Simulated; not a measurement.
# TaNaF3, HSE06 with spin-orbit coupling: a self-consistent calculation at fixed positions

Program: an electronic-structure code (development build), plane waves with its own PAW datasets. The cell is a known structure type with other elements put in, then strained and with its atoms displaced. It was generated, and needn't be a real material.

## Input

Lengths are in Å, energies in eV and positions fractional. Keys for the starting density, mixing and convergence are left out.

```yaml
crystal:
  lattice:
    - [4.146053, 0.068595, 0.051247]
    - [0.068595, 4.159763, -0.102385]
    - [0.051247, -0.102385, 4.136543]
  atoms:
    - { symbol: Ta, position: [0.507624, 0.500691, 0.49112] }
    - { symbol: Na, position: [0.994711, 0.006102, 0.993978] }
    - { symbol: F, position: [0.50024, 0.498043, 0.005125] }
    - { symbol: F, position: [0.999694, 0.497055, 0.496079] }
    - { symbol: F, position: [0.497766, 0.991117, 0.505292] }
kpoints:
  mp_grid: { grid: [3, 3, 3], shift: [0, 0, 0] }
magnetization:
  noncollinear: true
  spin_orbit: true
scf:
  occupations: { method: fermi_dirac }
hamiltonian:
  pseudopotentials: { kind: paw_fr }
  xc: hse06
basis:
  ecutwfc: 420
```

## Result

The hybrid ran on the mesh above. Its free energy and density were then corrected to a 4×4×4 mesh, by adding the change that a PBE run showed between the two meshes.

- Free energy: -13848.5524 eV per cell, -2769.7105 eV per atom (its zero depends on the PAW datasets)
- Valence electrons: 43
- k-points at the start of the run: 14
- Spin: spinor wavefunctions, with every site's spin moment under 0.01 μB

Electrons near each atom are the smooth valence density's integral over a sphere (radii in Å: Ta 1.40, Na 1.40, F 0.96). The spheres may overlap, only waves up to 11 Å⁻¹ are summed, and the values aren't ionic charges.

| Atom | Electrons |
|---|---|
| Ta 1 | 11.53 |
| Na 2 | 8.20 |
| F 3 | 6.80 |
| F 4 | 6.80 |
| F 5 | 6.80 |

Long-wave Fourier components of the smooth valence density, as its integral over the cell times exp(-iG·r), in electrons:

| h k l | d, Å | Re | Im |
|---|---|---|---|
| 0 1 0 | 4.154 | -7.54 | -0.10 |
| 1 0 0 | 4.143 | -7.51 | 0.60 |
| 0 0 1 | 4.132 | -7.51 | -0.36 |
| 0 1 -1 | 3.006 | 7.82 | -1.67 |
| 1 1 0 | 2.985 | 7.74 | -0.81 |
| 1 0 1 | 2.964 | 7.68 | 0.46 |
| 1 0 -1 | 2.888 | 7.41 | -0.48 |
| 1 -1 0 | 2.885 | 7.40 | 0.43 |
| 0 1 1 | 2.859 | 7.33 | 0.53 |
| 1 1 -1 | 2.439 | 15.3 | 0.98 |
| 1 -1 1 | 2.426 | 15.3 | 0.05 |
| 1 1 1 | 2.400 | 15.2 | 0.46 |
| 1 -1 -1 | 2.309 | 15.0 | 0.52 |
| 0 2 0 | 2.077 | 21.7 | 0.27 |

A later search on this cell and these settings reached a state 187 meV per atom lower, so the state above isn't the ground state.
